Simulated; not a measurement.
# La4Si4, r2SCAN: a self-consistent calculation at fixed positions

Program: an electronic-structure code (development build), plane waves with its own PAW datasets. The cell is a slab in vacuum. It was generated, and needn't be a real material.

## Input

Lengths are in Å, energies in eV and positions fractional. Keys for the starting density, mixing and convergence are left out.

```yaml
crystal:
  lattice:
    - [9.852732, 0.0, 0.0]
    - [0.136312, 6.069144, 0.0]
    - [0.0, 0.0, 19.73358963]
  atoms:
    - { symbol: La, position: [0.051073, 0.109502, 0.54786931] }
    - { symbol: La, position: [0.264661, 0.598283, 0.4856704] }
    - { symbol: La, position: [0.653494, 0.377872, 0.46102908] }
    - { symbol: La, position: [0.670331, 0.882617, 0.56926235] }
    - { symbol: Si, position: [0.930112, 0.609234, 0.51954919] }
    - { symbol: Si, position: [0.390616, 0.091648, 0.51169067] }
    - { symbol: Si, position: [0.516344, 0.880921, 0.4357962] }
    - { symbol: Si, position: [0.967782, 0.40561, 0.43073765] }
kpoints:
  mp_grid: { grid: [2, 3, 1], shift: [0.5, 0.5, 0.0] }
magnetization:
  spin_polarized: false
scf:
  occupations: { method: fermi_dirac }
  lower_state_search: "off"
hamiltonian:
  pseudopotentials: { kind: paw }
  xc: r2scan
efield:
  axis: 3
  dipole_correction: true
basis:
  ecutwfc: 500
```

## Result

- Free energy: -27611.9696 eV per cell, -3451.4962 eV per atom (its zero depends on the PAW datasets)
- Energy extrapolated to zero smearing: -27611.8223 eV per cell
- Valence electrons: 60
- k-points at the start of the run: 3
- Spin: not polarised

Electrons near each atom are the smooth valence density's integral over a sphere (radii in Å: La 1.40, Si 1.40). The spheres may overlap, only waves up to 11 Å⁻¹ are summed, and the values aren't ionic charges.

| Atom | Electrons |
|---|---|
| La 1 | 8.14 |
| La 2 | 8.10 |
| La 3 | 8.12 |
| La 4 | 8.17 |
| Si 5 | 3.30 |
| Si 6 | 3.19 |
| Si 7 | 3.18 |
| Si 8 | 3.27 |

Long-wave Fourier components of the smooth valence density, as its integral over the cell times exp(-iG·r), in electrons:

| h k l | d, Å | Re | Im |
|---|---|---|---|
| 0 0 1 | 19.734 | -55.8 | 1.58 |
| 0 0 2 | 9.867 | 44.7 | -2.66 |
| 1 0 0 | 9.850 | -1.41 | 4.16 |
| 1 0 1 | 8.813 | 0.14 | -1.00 |
| 1 0 -1 | 8.813 | 2.41 | -5.30 |
| 1 0 2 | 6.971 | 0.85 | -3.54 |
| 1 0 -2 | 6.971 | -2.68 | 4.63 |
| 0 0 3 | 6.578 | -30.4 | 2.95 |
| 0 1 0 | 6.069 | -0.27 | -0.01 |
| 0 1 1 | 5.801 | -0.85 | 6.19 |
| 0 1 -1 | 5.801 | 2.40 | -5.87 |
| 1 0 3 | 5.470 | -1.20 | 8.25 |
| 1 0 -3 | 5.470 | 2.15 | -2.94 |
| 1 1 0 | 5.220 | -0.72 | -3.00 |

This state isn't known to be the ground state.
